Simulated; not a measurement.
# I2Zn2O8H2, PBE: a self-consistent calculation at fixed positions

Program: an electronic-structure code (development build), plane waves with its own PAW datasets. The cell is disordered. It was generated, and needn't be a real material.

## Input

Lengths are in Å, energies in eV and positions fractional. Keys for the starting density, mixing and convergence are left out.

```yaml
crystal:
  lattice:
    - [5.088086, -0.151391, 0.684673]
    - [0.686952, 6.172928, 0.56329]
    - [0.288168, 0.624307, 5.624962]
  atoms:
    - { symbol: I, position: [0.317653, 0.735154, 0.876309] }
    - { symbol: I, position: [0.616782, 0.072616, 0.469117] }
    - { symbol: Zn, position: [0.875221, 0.639254, 0.663926] }
    - { symbol: Zn, position: [0.768097, 0.864626, 0.053127] }
    - { symbol: O, position: [0.472804, 0.165137, 0.890957] }
    - { symbol: O, position: [0.088818, 0.247788, 0.887541] }
    - { symbol: O, position: [0.674843, 0.472678, 0.418754] }
    - { symbol: O, position: [0.121843, 0.147941, 0.431772] }
    - { symbol: O, position: [0.323369, 0.364692, 0.163411] }
    - { symbol: O, position: [0.819303, 0.412187, 0.093251] }
    - { symbol: O, position: [0.217249, 0.825437, 0.350734] }
    - { symbol: O, position: [0.285525, 0.49556, 0.466161] }
    - { symbol: H, position: [0.029789, 0.04279, 0.194997] }
    - { symbol: H, position: [0.756922, 0.311263, 0.845113] }
kpoints:
  mp_grid: { grid: [4, 3, 4], shift: [0.0, 0.5, 0.5] }
magnetization:
  spin_polarized: false
scf:
  occupations: { method: fermi_dirac }
  lower_state_search: "off"
hamiltonian:
  pseudopotentials: { kind: paw }
  xc: pbe
basis:
  ecutwfc: 420
```

## Result

- Free energy: -26201.7507 eV per cell, -1871.5536 eV per atom (its zero depends on the PAW datasets)
- Energy extrapolated to zero smearing: -26201.6064 eV per cell
- Valence electrons: 108
- k-points at the start of the run: 24
- Spin: not polarised

Electrons near each atom are the smooth valence density's integral over a sphere (radii in Å: I 1.40, Zn 1.40, O 0.95, H 0.66). The spheres may overlap, only waves up to 11 Å⁻¹ are summed, and the values aren't ionic charges.

| Atom | Electrons |
|---|---|
| I 1 | 14.92 |
| I 2 | 14.78 |
| Zn 3 | 10.90 |
| Zn 4 | 10.85 |
| O 5 | 5.30 |
| O 6 | 5.23 |
| O 7 | 5.28 |
| O 8 | 5.24 |
| O 9 | 5.18 |
| O 10 | 5.26 |
| O 11 | 5.28 |
| O 12 | 5.20 |
| H 13 | 0.42 |
| H 14 | 0.43 |

Long-wave Fourier components of the smooth valence density, as its integral over the cell times exp(-iG·r), in electrons:

| h k l | d, Å | Re | Im |
|---|---|---|---|
| 0 1 0 | 6.095 | 1.75 | 5.30 |
| 0 0 1 | 5.471 | -1.00 | 1.50 |
| 1 0 0 | 5.045 | -6.07 | 1.60 |
| 0 1 1 | 4.526 | -11.8 | 3.63 |
| 1 0 1 | 4.057 | 5.09 | -2.17 |
| 1 1 0 | 4.001 | -6.51 | 8.36 |
| 1 -1 0 | 3.781 | -7.98 | 0.85 |
| 0 1 -1 | 3.731 | 9.49 | 10.4 |
| 1 1 1 | 3.715 | 4.81 | -10.4 |
| 1 0 -1 | 3.437 | -0.51 | -6.03 |
| 1 -1 1 | 3.117 | 7.62 | 0.55 |
| 1 -1 -1 | 3.104 | 2.24 | 16.1 |
| 0 2 0 | 3.047 | -6.75 | -4.28 |
| 0 2 1 | 2.910 | -2.60 | 6.14 |

This state isn't known to be the ground state.
